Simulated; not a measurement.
# RbHg6BiSe2, r2SCAN: a self-consistent calculation at fixed positions

Program: an electronic-structure code (development build), plane waves with its own PAW datasets. The cell is a known structure type with other elements put in, at an estimated volume. It was generated, and needn't be a real material.

## Input

Lengths are in Å, energies in eV and positions fractional. Keys for the starting density, mixing and convergence are left out.

```yaml
crystal:
  lattice:
    - [0.0, 5.115125, 5.115125]
    - [5.115125, 0.0, 5.115125]
    - [5.115125, 5.115125, 0.0]
  atoms:
    - { symbol: Rb, position: [0.5, 0.5, 0.5] }
    - { symbol: Hg, position: [0.77, 0.23, 0.23] }
    - { symbol: Hg, position: [0.23, 0.77, 0.23] }
    - { symbol: Hg, position: [0.23, 0.77, 0.77] }
    - { symbol: Hg, position: [0.77, 0.23, 0.77] }
    - { symbol: Hg, position: [0.23, 0.23, 0.77] }
    - { symbol: Hg, position: [0.77, 0.77, 0.23] }
    - { symbol: Bi, position: [0.0, 0.0, 0.0] }
    - { symbol: Se, position: [0.25, 0.25, 0.25] }
    - { symbol: Se, position: [0.75, 0.75, 0.75] }
kpoints:
  mp_grid: { grid: [3, 3, 3], shift: [0.0, 0.0, 0.0] }
magnetization:
  spin_polarized: false
scf:
  occupations: { method: fermi_dirac }
  lower_state_search: "off"
hamiltonian:
  pseudopotentials: { kind: paw }
  xc: r2scan
basis:
  ecutwfc: 500
```

## Result

- Free energy: -109596.8651 eV per cell, -10959.6865 eV per atom (its zero depends on the PAW datasets)
- Energy extrapolated to zero smearing: -109596.8085 eV per cell
- Valence electrons: 176
- k-points at the start of the run: 4
- Spin: not polarised

Electrons near each atom are the smooth valence density's integral over a sphere (radii in Å: Rb 1.40, Hg 1.40, Bi 1.40, Se 1.40). The spheres may overlap, only waves up to 11 Å⁻¹ are summed, and the values aren't ionic charges.

| Atom | Electrons |
|---|---|
| Rb 1 | 7.81 |
| Hg 2 | 18.82 |
| Hg 3 | 18.82 |
| Hg 4 | 18.82 |
| Hg 5 | 18.82 |
| Hg 6 | 18.82 |
| Hg 7 | 18.82 |
| Bi 8 | 14.18 |
| Se 9 | 14.73 |
| Se 10 | 14.73 |

Long-wave Fourier components of the smooth valence density, as its integral over the cell times exp(-iG·r), in electrons:

| h k l | d, Å | Re | Im |
|---|---|---|---|
| 0 0 1 | 5.906 | 18.4 | 0.00 |
| 0 1 0 | 5.906 | 18.4 | 0.00 |
| 1 0 0 | 5.906 | 18.4 | 0.00 |
| 1 1 1 | 5.906 | 18.4 | 0.00 |
| 0 1 1 | 5.115 | 24.7 | 0.00 |
| 1 0 1 | 5.115 | 24.7 | 0.00 |
| 1 1 0 | 5.115 | 24.7 | 0.00 |
| 0 1 -1 | 3.617 | 11.9 | 0.00 |
| 1 0 -1 | 3.617 | 11.9 | 0.00 |
| 1 1 2 | 3.617 | 11.9 | 0.00 |
| 1 2 1 | 3.617 | 11.9 | 0.00 |
| 1 -1 0 | 3.617 | 11.9 | 0.00 |
| 2 1 1 | 3.617 | 11.9 | 0.00 |
| 0 1 2 | 3.084 | 0.84 | 0.00 |

This state isn't known to be the ground state.
